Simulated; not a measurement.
# Mn2V2As2, r2SCAN with spin-orbit coupling: a self-consistent calculation at fixed positions

Program: an electronic-structure code (development build), plane waves with its own PAW datasets. The cell is strained, with displaced atoms. It was generated, and needn't be a real material.

## Input

Lengths are in Å, energies in eV and positions fractional. Keys for the starting density, mixing and convergence are left out.

```yaml
crystal:
  lattice:
    - [3.636388, -0.024499, -0.1066]
    - [-0.024499, 3.627607, 0.065803]
    - [-0.185676, 0.114616, 6.425787]
  atoms:
    - { symbol: Mn, position: [0.954481, 0.51367, 0.350983] }
    - { symbol: Mn, position: [0.487814, 0.992436, 0.643401] }
    - { symbol: V, position: [0.011757, 0.00283, 0.980668] }
    - { symbol: V, position: [0.486603, 0.49978, 0.000322] }
    - { symbol: As, position: [0.001589, 0.45612, 0.720072] }
    - { symbol: As, position: [0.48836, 0.992122, 0.293231] }
kpoints:
  mp_grid: { grid: [5, 5, 3], shift: [0.0, 0.0, 0.5] }
magnetization:
  noncollinear: true
  spin_orbit: true
scf:
  occupations: { method: fermi_dirac, width: 0.0979 }
hamiltonian:
  pseudopotentials: { kind: paw_fr }
  xc: r2scan
basis:
  ecutwfc: 500
```

## Result

- Free energy: -23360.8660 eV per cell, -3893.4777 eV per atom (its zero depends on the PAW datasets)
- Energy extrapolated to zero smearing: -23360.7620 eV per cell
- Valence electrons: 86
- k-points at the start of the run: 38
- Spin: spinor wavefunctions, with every site's spin moment under 0.01 μB

Electrons near each atom are the smooth valence density's integral over a sphere (radii in Å: Mn 1.40, V 1.40, As 1.40). The spheres may overlap, only waves up to 11 Å⁻¹ are summed, and the values aren't ionic charges.

| Atom | Electrons |
|---|---|
| Mn 1 | 14.60 |
| Mn 2 | 14.69 |
| V 3 | 12.56 |
| V 4 | 12.49 |
| As 5 | 14.64 |
| As 6 | 14.56 |

Long-wave Fourier components of the smooth valence density, as its integral over the cell times exp(-iG·r), in electrons:

| h k l | d, Å | Re | Im |
|---|---|---|---|
| 0 0 1 | 6.415 | 0.38 | 1.35 |
| 1 0 0 | 3.632 | -0.41 | -0.05 |
| 0 1 0 | 3.626 | 0.46 | -1.15 |
| 1 0 -1 | 3.242 | -1.25 | -7.13 |
| 0 0 2 | 3.207 | -7.19 | 3.48 |
| 0 1 1 | 3.205 | 2.38 | -2.32 |
| 0 1 -1 | 3.110 | -4.93 | 0.96 |
| 1 0 1 | 3.085 | 3.87 | 1.98 |
| 1 -1 0 | 2.581 | -21.2 | -1.18 |
| 1 1 0 | 2.551 | -21.4 | -6.54 |
| 1 0 -2 | 2.476 | 1.33 | -12.3 |
| 1 -1 -1 | 2.452 | 33.5 | 1.22 |
| 0 1 2 | 2.446 | -0.64 | -6.66 |
| 1 1 -1 | 2.383 | 27.2 | 1.36 |

A later search on this cell and these settings reached a state 410 meV per atom lower, so the state above isn't the ground state.
